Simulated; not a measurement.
# Rh2Mo2Ge6, PBE: a self-consistent calculation at fixed positions

Program: an electronic-structure code (development build), plane waves with its own PAW datasets. The cell is a known structure type with other elements put in, then strained and with its atoms displaced. It was generated, and needn't be a real material.

## Input

Lengths are in Å, energies in eV and positions fractional. Keys for the starting density, mixing and convergence are left out.

```yaml
crystal:
  lattice:
    - [5.88504, 0.0069, 0.012578]
    - [-2.936545, 5.070574, -0.00964]
    - [0.011703, -0.0036, 5.482259]
  atoms:
    - { symbol: Rh, position: [0.311825, 0.650439, 0.766062] }
    - { symbol: Rh, position: [0.656047, 0.303585, 0.261464] }
    - { symbol: Mo, position: [0.993067, 0.999253, 0.012756] }
    - { symbol: Mo, position: [0.009842, 0.02155, 0.52096] }
    - { symbol: Ge, position: [0.189229, 0.363251, 0.251846] }
    - { symbol: Ge, position: [0.802595, 0.179821, 0.750878] }
    - { symbol: Ge, position: [0.606627, 0.813245, 0.249375] }
    - { symbol: Ge, position: [0.820658, 0.594294, 0.755293] }
    - { symbol: Ge, position: [0.190322, 0.804345, 0.244307] }
    - { symbol: Ge, position: [0.385767, 0.178203, 0.752684] }
kpoints:
  mp_grid: { grid: [4, 4, 4], shift: [0.5, 0.0, 0.5] }
magnetization:
  spin_polarized: false
scf:
  occupations: { method: fermi_dirac }
  lower_state_search: "off"
hamiltonian:
  pseudopotentials: { kind: paw }
  xc: pbe
basis:
  ecutwfc: 420
```

## Result

- Free energy: -48480.2475 eV per cell, -4848.0247 eV per atom (its zero depends on the PAW datasets)
- Energy extrapolated to zero smearing: -48480.1161 eV per cell
- Valence electrons: 146
- k-points at the start of the run: 32
- Spin: not polarised

Electrons near each atom are the smooth valence density's integral over a sphere (radii in Å: Rh 1.40, Mo 1.40, Ge 1.40). The spheres may overlap, only waves up to 11 Å⁻¹ are summed, and the values aren't ionic charges.

| Atom | Electrons |
|---|---|
| Rh 1 | 15.98 |
| Rh 2 | 16.01 |
| Mo 3 | 13.35 |
| Mo 4 | 13.40 |
| Ge 5 | 13.44 |
| Ge 6 | 13.48 |
| Ge 7 | 13.23 |
| Ge 8 | 13.17 |
| Ge 9 | 13.19 |
| Ge 10 | 13.29 |

Long-wave Fourier components of the smooth valence density, as its integral over the cell times exp(-iG·r), in electrons:

| h k l | d, Å | Re | Im |
|---|---|---|---|
| 0 0 1 | 5.482 | 1.51 | 0.56 |
| 1 0 0 | 5.096 | 8.54 | -2.13 |
| 1 -1 0 | 5.086 | 2.30 | 1.25 |
| 0 1 0 | 5.074 | 10.5 | -5.07 |
| 1 0 1 | 3.738 | -3.97 | 2.35 |
| 1 -1 1 | 3.737 | 5.46 | -0.99 |
| 1 0 -1 | 3.727 | 4.35 | -4.10 |
| 0 1 -1 | 3.726 | -3.90 | 6.77 |
| 0 1 1 | 3.721 | 3.38 | 0.60 |
| 1 -1 -1 | 3.720 | -6.13 | 2.29 |
| 2 -1 0 | 2.942 | 22.2 | -1.98 |
| 1 1 0 | 2.936 | 20.2 | 2.70 |
| 1 -2 0 | 2.930 | 21.5 | 3.55 |
| 0 0 2 | 2.741 | -60.6 | 0.91 |

This state isn't known to be the ground state.
